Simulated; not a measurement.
# Pt4, a composed functional: a self-consistent calculation at fixed positions

Program: an electronic-structure code (development build), plane waves with its own PAW datasets. The system is an isolated atom, molecule or cluster in a periodic box.

## Input

Lengths are in Å, energies in eV and positions fractional. Keys for the starting density, mixing and convergence are left out.

```yaml
crystal:
  lattice:
    - [15.818972, 0.0, 0.0]
    - [0.0, 13.638913, 0.0]
    - [0.0, 0.0, 11.025402]
  atoms:
    - { symbol: Pt, position: [0.499844034, 0.418178486, 0.501989426] }
    - { symbol: Pt, position: [0.328578383, 0.381098709, 0.471436048] }
    - { symbol: Pt, position: [0.466688236, 0.618901291, 0.511606327] }
    - { symbol: Pt, position: [0.671421617, 0.45381782, 0.528563952] }
kpoints:
  mp_grid: { grid: [1, 1, 1], shift: [0.0, 0.0, 0.0] }
magnetization:
  spin_polarized: false
scf:
  occupations: { method: fermi_dirac, width: 0.0546 }
  lower_state_search: "off"
hamiltonian:
  pseudopotentials: { kind: paw }
  xc: { exchange: { slater: 0.55, pbe: 0.45 }, correlation: pbe }
basis:
  ecutwfc: 420
```

## Result

- Free energy: -49259.0295 eV per cell, -12314.7574 eV per atom (its zero depends on the PAW datasets)
- Energy extrapolated to zero smearing: -49258.8370 eV per cell
- Valence electrons: 72
- k-points at the start of the run: 1
- Spin: not polarised

Electrons near each atom are the smooth valence density's integral over a sphere (radii in Å: Pt 1.40). The spheres may overlap, only waves up to 11 Å⁻¹ are summed, and the values aren't ionic charges.

| Atom | Electrons |
|---|---|
| Pt 1 | 16.49 |
| Pt 2 | 16.50 |
| Pt 3 | 16.49 |
| Pt 4 | 16.51 |

Long-wave Fourier components of the smooth valence density, as its integral over the cell times exp(-iG·r), in electrons:

| h k l | d, Å | Re | Im |
|---|---|---|---|
| 1 0 0 | 15.819 | -51.7 | -3.66 |
| 0 1 0 | 13.639 | -57.8 | -13.7 |
| 0 0 1 | 11.025 | -68.3 | 1.46 |
| 1 1 0 | 10.330 | 37.7 | 4.25 |
| 1 -1 0 | 10.330 | 44.7 | -5.73 |
| 1 0 1 | 9.045 | 44.2 | 2.09 |
| 1 0 -1 | 9.045 | 54.2 | 4.91 |
| 0 1 1 | 8.574 | 53.0 | 11.1 |
| 0 1 -1 | 8.574 | 56.8 | 14.6 |
| 2 0 0 | 7.910 | 13.6 | 6.75 |
| 1 1 1 | 7.538 | -30.5 | -0.01 |
| 1 1 -1 | 7.538 | -41.3 | -8.03 |
| 1 -1 1 | 7.538 | -39.6 | 4.04 |
| 1 -1 -1 | 7.538 | -45.5 | 6.63 |

This state isn't known to be the ground state.
